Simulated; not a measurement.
# IrRb2F6, PBE: a self-consistent calculation at fixed positions

Program: an electronic-structure code (development build), plane waves with its own PAW datasets. The cell matches entry 2216659 of the Crystallography Open Database, at 1.042 times its volume per atom.

## Input

Lengths are in Å, energies in eV and positions fractional. Keys for the starting density, mixing and convergence are left out.

```yaml
crystal:
  lattice:
    - [6.05477826, 0.0, 0.0]
    - [-3.02738913, 5.24359127, 0.0]
    - [0.0, 0.0, 4.86051132]
  atoms:
    - { symbol: Ir, position: [0.0, 0.0, 0.5] }
    - { symbol: Rb, position: [0.6667, 0.3333, 0.20338] }
    - { symbol: Rb, position: [0.3333, 0.6667, 0.79662] }
    - { symbol: F, position: [0.15652, 0.313, 0.2798] }
    - { symbol: F, position: [0.687, 0.84352, 0.2798] }
    - { symbol: F, position: [0.15648, 0.84348, 0.2798] }
    - { symbol: F, position: [0.313, 0.15652, 0.7202] }
    - { symbol: F, position: [0.84352, 0.687, 0.7202] }
    - { symbol: F, position: [0.84348, 0.15648, 0.7202] }
kpoints:
  mp_grid: { grid: [4, 4, 4], shift: [0.0, 0.0, 0.5] }
magnetization:
  spin_polarized: true
scf:
  occupations: { method: gaussian, width: 0.2407 }
hamiltonian:
  pseudopotentials: { kind: paw }
  xc: pbe
basis:
  ecutwfc: 420
```

## Result

- Free energy: -23323.4120 eV per cell, -2591.4902 eV per atom (its zero depends on the PAW datasets)
- Energy extrapolated to zero smearing: -23323.3227 eV per cell
- Valence electrons: 77
- k-points at the start of the run: 20
- Spin: collinear
- Total spin moment of the cell: about 1.0 μB

Electrons near each atom are the smooth valence density's integral over a sphere (radii in Å: Ir 1.40, Rb 1.40, F 0.96). The spheres may overlap, only waves up to 11 Å⁻¹ are summed, and the values aren't ionic charges. The spin moments are the program's own, from other spheres that don't overlap.

| Atom | Electrons | Spin moment, μB |
|---|---|---|
| Ir 1 | 16.41 | 0.49 |
| Rb 2 | 7.44 | 0.00 |
| Rb 3 | 7.44 | 0.00 |
| F 4 | 6.70 | 0.04 |
| F 5 | 6.70 | 0.04 |
| F 6 | 6.70 | 0.04 |
| F 7 | 6.70 | 0.04 |
| F 8 | 6.70 | 0.04 |
| F 9 | 6.70 | 0.04 |

Long-wave Fourier components of the smooth valence density, as its integral over the cell times exp(-iG·r), in electrons:

| h k l | d, Å | Re | Im |
|---|---|---|---|
| 1 -1 0 | 5.244 | 16.5 | 0.00 |
| 0 1 0 | 5.244 | 16.5 | 0.00 |
| 1 0 0 | 5.244 | 16.5 | 0.00 |
| 0 0 1 | 4.861 | -16.8 | 0.00 |
| 1 -1 1 | 3.565 | -13.9 | 0.00 |
| 1 -1 -1 | 3.565 | -14.4 | 0.00 |
| 0 1 1 | 3.565 | -13.9 | 0.00 |
| 0 1 -1 | 3.565 | -14.4 | 0.00 |
| 1 0 1 | 3.565 | -14.4 | 0.00 |
| 1 0 -1 | 3.565 | -13.9 | 0.00 |
| 1 -2 0 | 3.027 | 7.62 | 0.01 |
| 2 -1 0 | 3.027 | 7.62 | -0.01 |
| 1 1 0 | 3.027 | 7.62 | 0.01 |
| 2 -2 0 | 2.622 | -9.83 | 0.00 |

This state isn't known to be the ground state.
